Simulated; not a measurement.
# Ir6Sn4B2, r2SCAN: a self-consistent calculation at fixed positions

Program: an electronic-structure code (development build), plane waves with its own PAW datasets. The cell is a crystal's, with a point defect. It was generated, and needn't be a real material.

## Input

Lengths are in Å, energies in eV and positions fractional. Keys for the starting density, mixing and convergence are left out.

```yaml
crystal:
  lattice:
    - [6.684191, 0.002853, 0.007975]
    - [-3.339624, 5.796802, -0.001842]
    - [0.006768, 0.002103, 5.678382]
  atoms:
    - { symbol: Ir, position: [0.272752, 0.0128, 0.280473] }
    - { symbol: Ir, position: [0.739503, 0.737049, 0.716219] }
    - { symbol: Ir, position: [0.009886, 0.255771, 0.231392] }
    - { symbol: Ir, position: [0.278775, 0.979031, 0.773562] }
    - { symbol: Ir, position: [0.782922, 0.716343, 0.229413] }
    - { symbol: Ir, position: [0.024726, 0.249364, 0.748408] }
    - { symbol: Sn, position: [0.684703, 0.345675, 0.467616] }
    - { symbol: Sn, position: [0.991276, 0.57379, 0.03471] }
    - { symbol: Sn, position: [0.57965, 0.986948, 0.035475] }
    - { symbol: Sn, position: [0.347849, 0.359062, 0.01005] }
    - { symbol: B, position: [0.99183, 0.009556, 0.966853] }
    - { symbol: B, position: [0.002113, 0.028226, 0.48333] }
kpoints:
  mp_grid: { grid: [3, 3, 3], shift: [0.5, 0.5, 0.0] }
magnetization:
  spin_polarized: false
scf:
  occupations: { method: cold, width: 0.1505 }
  lower_state_search: "off"
hamiltonian:
  pseudopotentials: { kind: paw }
  xc: r2scan
basis:
  ecutwfc: 500
```

## Result

- Free energy: -96156.1085 eV per cell, -8013.0090 eV per atom (its zero depends on the PAW datasets)
- Energy extrapolated to zero smearing: -96156.1070 eV per cell
- Valence electrons: 164
- k-points at the start of the run: 14
- Spin: not polarised

Electrons near each atom are the smooth valence density's integral over a sphere (radii in Å: Ir 1.40, Sn 1.40, B 1.15). The spheres may overlap, only waves up to 11 Å⁻¹ are summed, and the values aren't ionic charges.

| Atom | Electrons |
|---|---|
| Ir 1 | 16.18 |
| Ir 2 | 15.88 |
| Ir 3 | 16.53 |
| Ir 4 | 16.02 |
| Ir 5 | 16.26 |
| Ir 6 | 16.42 |
| Sn 7 | 12.27 |
| Sn 8 | 12.66 |
| Sn 9 | 12.41 |
| Sn 10 | 12.75 |
| B 11 | 3.28 |
| B 12 | 3.14 |

Long-wave Fourier components of the smooth valence density, as its integral over the cell times exp(-iG·r), in electrons:

| h k l | d, Å | Re | Im |
|---|---|---|---|
| 0 1 0 | 5.798 | 16.1 | -12.7 |
| 1 0 0 | 5.793 | 21.0 | 4.35 |
| 1 -1 0 | 5.789 | 15.4 | -13.5 |
| 0 0 1 | 5.678 | 22.6 | -7.96 |
| 1 0 1 | 4.060 | 4.89 | -15.2 |
| 0 1 1 | 4.058 | -4.09 | 7.43 |
| 1 -1 1 | 4.057 | -9.89 | 14.6 |
| 0 1 -1 | 4.055 | 3.18 | 0.05 |
| 1 -1 -1 | 4.050 | 3.84 | 6.80 |
| 1 0 -1 | 4.050 | -2.35 | -9.67 |
| 1 1 0 | 3.348 | -34.6 | -31.5 |
| 1 -2 0 | 3.345 | -30.3 | -18.5 |
| 2 -1 0 | 3.342 | -6.11 | 27.7 |
| 0 2 0 | 2.899 | -8.19 | 5.27 |

This state isn't known to be the ground state.
